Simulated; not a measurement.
# PClBa2, a composed functional: a self-consistent calculation at fixed positions

Program: an electronic-structure code (development build), plane waves with its own PAW datasets. The cell matches entry 1541841 of the Crystallography Open Database, at 1.014 times its volume per atom.

## Input

Lengths are in Å, energies in eV and positions fractional. Keys for the starting density, mixing and convergence are left out.

```yaml
crystal:
  lattice:
    - [2.326136, 4.028983, 0.0]
    - [-2.326136, 4.028983, 0.0]
    - [-2.326136, 1.342991, 7.604773]
  atoms:
    - { symbol: P, position: [0.5, 0.0, 0.5] }
    - { symbol: Cl, position: [0.0, 0.0, 0.0] }
    - { symbol: Ba, position: [0.245, 0.51, 0.735] }
    - { symbol: Ba, position: [0.755, 0.49, 0.265] }
kpoints:
  mp_grid: { grid: [5, 5, 3], shift: [0.0, 0.5, 0.0] }
magnetization:
  spin_polarized: false
scf:
  occupations: { method: fermi_dirac }
  lower_state_search: "off"
hamiltonian:
  pseudopotentials: { kind: paw }
  xc: { exchange: { slater: 0.63, rpw86: 0.37 }, correlation: pbe }
basis:
  ecutwfc: 420
```

## Result

- Free energy: -13435.4734 eV per cell, -3358.8683 eV per atom (its zero depends on the PAW datasets)
- Energy extrapolated to zero smearing: -13435.4714 eV per cell
- Valence electrons: 32
- k-points at the start of the run: 24
- Spin: not polarised

Electrons near each atom are the smooth valence density's integral over a sphere (radii in Å: P 1.39, Cl 1.28, Ba 1.40). The spheres may overlap, only waves up to 11 Å⁻¹ are summed, and the values aren't ionic charges.

| Atom | Electrons |
|---|---|
| P 1 | 4.33 |
| Cl 2 | 6.16 |
| Ba 3 | 7.34 |
| Ba 4 | 7.34 |

Long-wave Fourier components of the smooth valence density, as its integral over the cell times exp(-iG·r), in electrons:

| h k l | d, Å | Re | Im |
|---|---|---|---|
| 0 0 1 | 7.605 | 0.14 | 0.00 |
| 1 1 0 | 3.968 | 2.12 | 0.00 |
| 0 1 1 | 3.968 | 2.12 | 0.00 |
| 1 0 0 | 3.968 | 2.12 | 0.00 |
| 0 0 2 | 3.802 | -2.23 | 0.00 |
| 1 1 1 | 3.799 | -2.32 | 0.00 |
| 0 1 0 | 3.799 | -2.32 | 0.00 |
| 1 0 -1 | 3.799 | -2.32 | 0.00 |
| 0 1 2 | 3.291 | 14.1 | 0.00 |
| 1 0 1 | 3.291 | 14.1 | 0.00 |
| 1 1 -1 | 3.291 | 14.1 | 0.00 |
| 1 1 2 | 3.020 | 2.78 | 0.00 |
| 0 1 -1 | 3.020 | 2.78 | 0.00 |
| 1 0 -2 | 3.020 | 2.78 | 0.00 |

This state isn't known to be the ground state.
